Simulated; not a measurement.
# S8Pd2P2Na2, a composed functional: a self-consistent calculation at fixed positions

Program: an electronic-structure code (development build), plane waves with its own PAW datasets. The cell matches entry 1532618 of the Crystallography Open Database, at 0.977 times its volume per atom.

## Input

Lengths are in Å, energies in eV and positions fractional. Keys for the starting density, mixing and convergence are left out.

```yaml
crystal:
  lattice:
    - [0.0, 7.250257, 0.0]
    - [7.250257, 0.0, 0.0]
    - [3.625129, 3.625129, -6.067579]
  atoms:
    - { symbol: S, position: [0.29176, 0.491, 0.71724] }
    - { symbol: S, position: [0.491, 0.991, 0.71724] }
    - { symbol: S, position: [0.991, 0.79176, 0.71724] }
    - { symbol: S, position: [0.79176, 0.29176, 0.71724] }
    - { symbol: S, position: [0.20824, 0.70824, 0.28276] }
    - { symbol: S, position: [0.009, 0.20824, 0.28276] }
    - { symbol: S, position: [0.509, 0.009, 0.28276] }
    - { symbol: S, position: [0.70824, 0.509, 0.28276] }
    - { symbol: Pd, position: [0.0, 0.5, 0.0] }
    - { symbol: Pd, position: [0.5, 0.0, 0.0] }
    - { symbol: P, position: [0.25, 0.75, 0.5] }
    - { symbol: P, position: [0.75, 0.25, 0.5] }
    - { symbol: Na, position: [0.25, 0.25, 0.5] }
    - { symbol: Na, position: [0.75, 0.75, 0.5] }
kpoints:
  mp_grid: { grid: [3, 3, 3], shift: [0.0, 0.0, 0.0] }
magnetization:
  spin_polarized: false
scf:
  occupations: { method: fermi_dirac }
  lower_state_search: "off"
hamiltonian:
  pseudopotentials: { kind: paw }
  xc: { exchange: r2scan, correlation: pbesol }
basis:
  ecutwfc: 500
```

## Result

- Free energy: -25770.3369 eV per cell, -1840.7384 eV per atom (its zero depends on the PAW datasets)
- Energy extrapolated to zero smearing: -25770.3368 eV per cell
- Valence electrons: 112
- k-points at the start of the run: 6
- Spin: not polarised

Electrons near each atom are the smooth valence density's integral over a sphere (radii in Å: S 1.32, Pd 1.40, P 1.39, Na 1.40). The spheres may overlap, only waves up to 11 Å⁻¹ are summed, and the values aren't ionic charges.

| Atom | Electrons |
|---|---|
| S 1 | 5.59 |
| S 2 | 5.59 |
| S 3 | 5.59 |
| S 4 | 5.59 |
| S 5 | 5.59 |
| S 6 | 5.59 |
| S 7 | 5.59 |
| S 8 | 5.59 |
| Pd 9 | 17.59 |
| Pd 10 | 17.59 |
| P 11 | 5.74 |
| P 12 | 5.74 |
| Na 13 | 8.18 |
| Na 14 | 8.18 |

Long-wave Fourier components of the smooth valence density, as the integral over the cell of the density times exp(-iG·r), in electrons:

| h k l | d, Å | Re | Im |
|---|---|---|---|
| 0 0 1 | 6.068 | 0.28 | 0.00 |
| 1 1 1 | 5.127 | -34.1 | 0.00 |
| 1 -1 0 | 5.127 | -34.1 | 0.00 |
| 1 1 0 | 3.916 | -34.9 | 0.00 |
| 1 1 2 | 3.916 | -34.9 | 0.00 |
| 1 -1 1 | 3.916 | -34.9 | 0.00 |
| 1 -1 -1 | 3.916 | -34.9 | 0.00 |
| 0 2 1 | 3.625 | 36.8 | 0.00 |
| 2 0 1 | 3.625 | 36.8 | 0.00 |
| 1 2 1 | 3.132 | 10.8 | 0.00 |
| 1 2 2 | 3.132 | 10.8 | 0.00 |
| 1 -2 0 | 3.132 | -10.8 | 0.00 |
| 1 -2 -1 | 3.132 | -10.8 | 0.00 |
| 2 1 1 | 3.132 | -10.8 | 0.00 |

This state isn't known to be the ground state.
